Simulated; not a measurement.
# Ba4Mg2As4, PBE: a self-consistent calculation at fixed positions

Program: an electronic-structure code (development build), plane waves with its own PAW datasets. The cell is a known structure type with other elements put in, then strained and with its atoms displaced. It was generated, and needn't be a real material.

## Input

Lengths are in Å, energies in eV and positions fractional. Keys for the starting density, mixing and convergence are left out.

```yaml
crystal:
  lattice:
    - [4.413551, -0.037493, -0.063402]
    - [2.277826, -8.535741, -0.05032]
    - [0.111177, -0.017229, -7.738085]
  atoms:
    - { symbol: Ba, position: [0.281126, 0.407526, 0.398583] }
    - { symbol: Ba, position: [0.697077, 0.596696, 0.892846] }
    - { symbol: Ba, position: [0.466272, 0.079135, 0.727125] }
    - { symbol: Ba, position: [0.53855, 0.920254, 0.234016] }
    - { symbol: Mg, position: [0.102257, 0.806437, 0.579371] }
    - { symbol: Mg, position: [0.922267, 0.19206, 0.077469] }
    - { symbol: As, position: [0.061106, 0.882963, 0.923503] }
    - { symbol: As, position: [0.940946, 0.117929, 0.427593] }
    - { symbol: As, position: [0.320155, 0.33879, 0.003798] }
    - { symbol: As, position: [0.672898, 0.662608, 0.500341] }
kpoints:
  mp_grid: { grid: [4, 2, 3], shift: [0.5, 0.0, 0.0] }
magnetization:
  spin_polarized: false
scf:
  occupations: { method: fermi_dirac }
  lower_state_search: "off"
hamiltonian:
  pseudopotentials: { kind: paw }
  xc: pbe
basis:
  ecutwfc: 420
```

## Result

- Free energy: -47080.1393 eV per cell, -4708.0139 eV per atom (its zero depends on the PAW datasets)
- Energy extrapolated to zero smearing: -47080.1390 eV per cell
- Valence electrons: 120
- k-points at the start of the run: 12
- Spin: not polarised

Electrons near each atom are the smooth valence density's integral over a sphere (radii in Å: Ba 1.40, Mg 1.40, As 1.40). The spheres may overlap, only waves up to 11 Å⁻¹ are summed, and the values aren't ionic charges.

| Atom | Electrons |
|---|---|
| Ba 1 | 7.42 |
| Ba 2 | 7.42 |
| Ba 3 | 7.47 |
| Ba 4 | 7.47 |
| Mg 5 | 9.05 |
| Mg 6 | 9.04 |
| As 7 | 14.17 |
| As 8 | 14.17 |
| As 9 | 14.21 |
| As 10 | 14.24 |

Long-wave Fourier components of the smooth valence density, as its integral over the cell times exp(-iG·r), in electrons:

| h k l | d, Å | Re | Im |
|---|---|---|---|
| 0 1 0 | 8.516 | 13.7 | 0.25 |
| 0 0 1 | 7.736 | -0.64 | 0.31 |
| 0 1 1 | 5.738 | -14.5 | -13.8 |
| 0 1 -1 | 5.715 | 14.2 | -14.3 |
| 1 1 0 | 4.288 | 8.39 | -1.44 |
| 0 2 0 | 4.258 | -10.6 | -0.12 |
| 1 0 0 | 4.253 | 11.6 | -1.47 |
| 0 0 2 | 3.868 | 39.1 | 12.6 |
| 1 1 1 | 3.797 | -5.11 | 12.5 |
| 1 0 1 | 3.770 | 4.56 | -13.9 |
| 0 2 1 | 3.737 | -1.49 | 26.3 |
| 0 2 -1 | 3.724 | 1.51 | 26.2 |
| 1 1 -1 | 3.705 | 4.43 | 10.2 |
| 1 0 -1 | 3.686 | -3.33 | -13.1 |

This state isn't known to be the ground state.
